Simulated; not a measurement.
# YS, PBE: a self-consistent calculation at fixed positions

Program: an electronic-structure code (development build), plane waves with its own PAW datasets. The cell matches entry 1539528 of the Crystallography Open Database, at 1.044 times its volume per atom.

## Input

Lengths are in Å, energies in eV and positions fractional. Keys for the starting density, mixing and convergence are left out.

```yaml
crystal:
  lattice:
    - [0.0, 2.783186, 2.783186]
    - [2.783186, 0.0, 2.783186]
    - [2.783186, 2.783186, 0.0]
  atoms:
    - { symbol: "Y", position: [0.5, 0.5, 0.5] }
    - { symbol: S, position: [0.0, 0.0, 0.0] }
kpoints:
  mp_grid: { grid: [6, 6, 6], shift: [0.0, 0.0, 0.0] }
magnetization:
  spin_polarized: false
scf:
  occupations: { method: fermi_dirac }
  lower_state_search: "off"
hamiltonian:
  pseudopotentials: { kind: paw }
  xc: pbe
basis:
  ecutwfc: 420
```

## Result

- Free energy: -4754.8208 eV per cell, -2377.4104 eV per atom (its zero depends on the PAW datasets)
- Energy extrapolated to zero smearing: -4754.8117 eV per cell
- Valence electrons: 17
- k-points at the start of the run: 16
- Spin: not polarised

Electrons near each atom are the smooth valence density's integral over a sphere (radii in Å: Y 1.40, S 1.32). The spheres may overlap, only waves up to 11 Å⁻¹ are summed, and the values aren't ionic charges.

| Atom | Electrons |
|---|---|
| Y 1 | 8.94 |
| S 2 | 5.49 |

Long-wave Fourier components of the smooth valence density, as its integral over the cell times exp(-iG·r), in electrons:

| h k l | d, Å | Re | Im |
|---|---|---|---|
| 0 0 1 | 3.214 | -2.69 | 0.00 |
| 0 1 0 | 3.214 | -2.69 | 0.00 |
| 1 0 0 | 3.214 | -2.69 | 0.00 |
| 1 1 1 | 3.214 | -2.69 | 0.00 |
| 0 1 1 | 2.783 | 7.09 | 0.00 |
| 1 0 1 | 2.783 | 7.09 | 0.00 |
| 1 1 0 | 2.783 | 7.09 | 0.00 |
| 0 1 -1 | 1.968 | 3.48 | 0.00 |
| 1 0 -1 | 1.968 | 3.48 | 0.00 |
| 1 1 2 | 1.968 | 3.48 | 0.00 |
| 1 -1 0 | 1.968 | 3.48 | 0.00 |
| 1 2 1 | 1.968 | 3.48 | 0.00 |
| 2 1 1 | 1.968 | 3.48 | 0.00 |
| 0 1 2 | 1.678 | -1.66 | 0.00 |

This state isn't known to be the ground state.
